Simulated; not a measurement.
# Bi2Si2Ba, r2SCAN: a self-consistent calculation at fixed positions

Program: an electronic-structure code (development build), plane waves with its own PAW datasets. The cell is a known structure type with other elements put in, then strained and with its atoms displaced. It was generated, and needn't be a real material.

## Input

Lengths are in Å, energies in eV and positions fractional. Keys for the starting density, mixing and convergence are left out.

```yaml
crystal:
  lattice:
    - [2.544666, 4.342218, -0.016194]
    - [-2.455652, 4.290826, -0.022211]
    - [0.010218, -0.037653, 8.423028]
  atoms:
    - { symbol: Bi, position: [0.329963, 0.333366, 0.636216] }
    - { symbol: Bi, position: [0.660977, 0.673759, 0.364841] }
    - { symbol: Si, position: [0.340368, 0.322403, 0.265367] }
    - { symbol: Si, position: [0.645187, 0.658979, 0.72182] }
    - { symbol: Ba, position: [0.003288, 0.032199, 0.997144] }
kpoints:
  mp_grid: { grid: [4, 4, 2], shift: [0.0, 0.5, 0.0] }
magnetization:
  spin_polarized: false
scf:
  occupations: { method: cold, width: 0.0307 }
  lower_state_search: "off"
hamiltonian:
  pseudopotentials: { kind: paw }
  xc: r2scan
basis:
  ecutwfc: 500
```

## Result

- Free energy: -32064.0667 eV per cell, -6412.8133 eV per atom (its zero depends on the PAW datasets)
- Energy extrapolated to zero smearing: -32064.0667 eV per cell
- Valence electrons: 48
- k-points at the start of the run: 16
- Spin: not polarised

Electrons near each atom are the smooth valence density's integral over a sphere (radii in Å: Bi 1.40, Si 1.40, Ba 1.40). The spheres may overlap, only waves up to 11 Å⁻¹ are summed, and the values aren't ionic charges.

| Atom | Electrons |
|---|---|
| Bi 1 | 12.78 |
| Bi 2 | 12.76 |
| Si 3 | 2.94 |
| Si 4 | 2.97 |
| Ba 5 | 7.30 |

Long-wave Fourier components of the smooth valence density, as its integral over the cell times exp(-iG·r), in electrons:

| h k l | d, Å | Re | Im |
|---|---|---|---|
| 0 0 1 | 8.423 | -10.5 | 0.18 |
| 1 0 0 | 4.365 | -7.83 | -0.57 |
| 1 1 0 | 4.316 | -7.43 | -1.48 |
| 0 1 0 | 4.288 | -6.99 | -1.04 |
| 0 0 2 | 4.211 | -1.52 | -0.12 |
| 1 0 -1 | 3.879 | 1.91 | -0.37 |
| 1 0 1 | 3.872 | 21.6 | 0.22 |
| 1 1 -1 | 3.855 | 21.0 | -1.17 |
| 0 1 -1 | 3.832 | 1.33 | -0.88 |
| 1 1 1 | 3.827 | 2.08 | -0.49 |
| 0 1 1 | 3.811 | 20.9 | -1.67 |
| 1 0 -2 | 3.034 | 18.9 | 0.28 |
| 1 1 -2 | 3.028 | -7.77 | -0.99 |
| 1 0 2 | 3.027 | -7.54 | -0.03 |

This state isn't known to be the ground state.
